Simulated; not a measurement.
# Ti2Se2O8, r2SCAN: a self-consistent calculation at fixed positions

Program: an electronic-structure code (development build), plane waves with its own PAW datasets. The cell is disordered. It was generated, and needn't be a real material.

## Input

Lengths are in Å, energies in eV and positions fractional. Keys for the starting density, mixing and convergence are left out.

```yaml
crystal:
  lattice:
    - [4.111061, -0.190617, 3.358262]
    - [0.715786, 6.739024, 0.435245]
    - [-1.209042, -0.217456, 4.301779]
  atoms:
    - { symbol: Ti, position: [0.807226, 0.558063, 0.940589] }
    - { symbol: Ti, position: [0.386871, 0.731281, 0.640822] }
    - { symbol: Se, position: [0.836639, 0.243709, 0.484267] }
    - { symbol: Se, position: [0.877867, 0.964337, 0.056703] }
    - { symbol: O, position: [0.546676, 0.036619, 0.801352] }
    - { symbol: O, position: [0.457574, 0.123365, 0.457244] }
    - { symbol: O, position: [0.326758, 0.960787, 0.219943] }
    - { symbol: O, position: [0.388097, 0.362693, 0.714156] }
    - { symbol: O, position: [0.195243, 0.176443, 0.998636] }
    - { symbol: O, position: [0.045764, 0.579363, 0.327643] }
    - { symbol: O, position: [0.605369, 0.233485, 0.050109] }
    - { symbol: O, position: [0.258539, 0.347224, 0.338777] }
kpoints:
  mp_grid: { grid: [4, 3, 5], shift: [0.0, 0.0, 0.0] }
magnetization:
  spin_polarized: false
scf:
  occupations: { method: fermi_dirac }
  lower_state_search: "off"
hamiltonian:
  pseudopotentials: { kind: paw }
  xc: r2scan
basis:
  ecutwfc: 500
```

## Result

- Free energy: -20477.9458 eV per cell, -1706.4955 eV per atom (its zero depends on the PAW datasets)
- Energy extrapolated to zero smearing: -20477.7711 eV per cell
- Valence electrons: 104
- k-points at the start of the run: 31
- Spin: not polarised

Electrons near each atom are the smooth valence density's integral over a sphere (radii in Å: Ti 1.40, Se 1.40, O 0.95). The spheres may overlap, only waves up to 11 Å⁻¹ are summed, and the values aren't ionic charges.

| Atom | Electrons |
|---|---|
| Ti 1 | 10.34 |
| Ti 2 | 10.30 |
| Se 3 | 14.85 |
| Se 4 | 14.86 |
| O 5 | 5.42 |
| O 6 | 5.39 |
| O 7 | 5.37 |
| O 8 | 5.39 |
| O 9 | 5.38 |
| O 10 | 5.39 |
| O 11 | 5.46 |
| O 12 | 5.33 |

Long-wave Fourier components of the smooth valence density, as its integral over the cell times exp(-iG·r), in electrons:

| h k l | d, Å | Re | Im |
|---|---|---|---|
| 0 1 0 | 6.755 | 9.92 | -17.7 |
| 1 0 0 | 4.842 | -1.27 | 6.95 |
| 1 1 0 | 4.138 | 0.47 | 4.50 |
| 0 0 1 | 4.093 | 3.27 | -2.62 |
| 1 0 1 | 4.028 | 6.40 | -3.50 |
| 1 -1 0 | 3.760 | -9.14 | 0.70 |
| 0 1 -1 | 3.588 | 15.0 | 13.7 |
| 1 1 1 | 3.507 | -2.49 | 9.72 |
| 0 1 1 | 3.419 | 4.41 | 2.15 |
| 1 -1 1 | 3.414 | 19.2 | -13.4 |
| 0 2 0 | 3.378 | -1.60 | -6.82 |
| 1 2 0 | 2.912 | 13.2 | 5.64 |
| 0 2 -1 | 2.678 | 19.4 | 5.70 |
| 1 -2 0 | 2.648 | 2.80 | 5.35 |

This state isn't known to be the ground state.
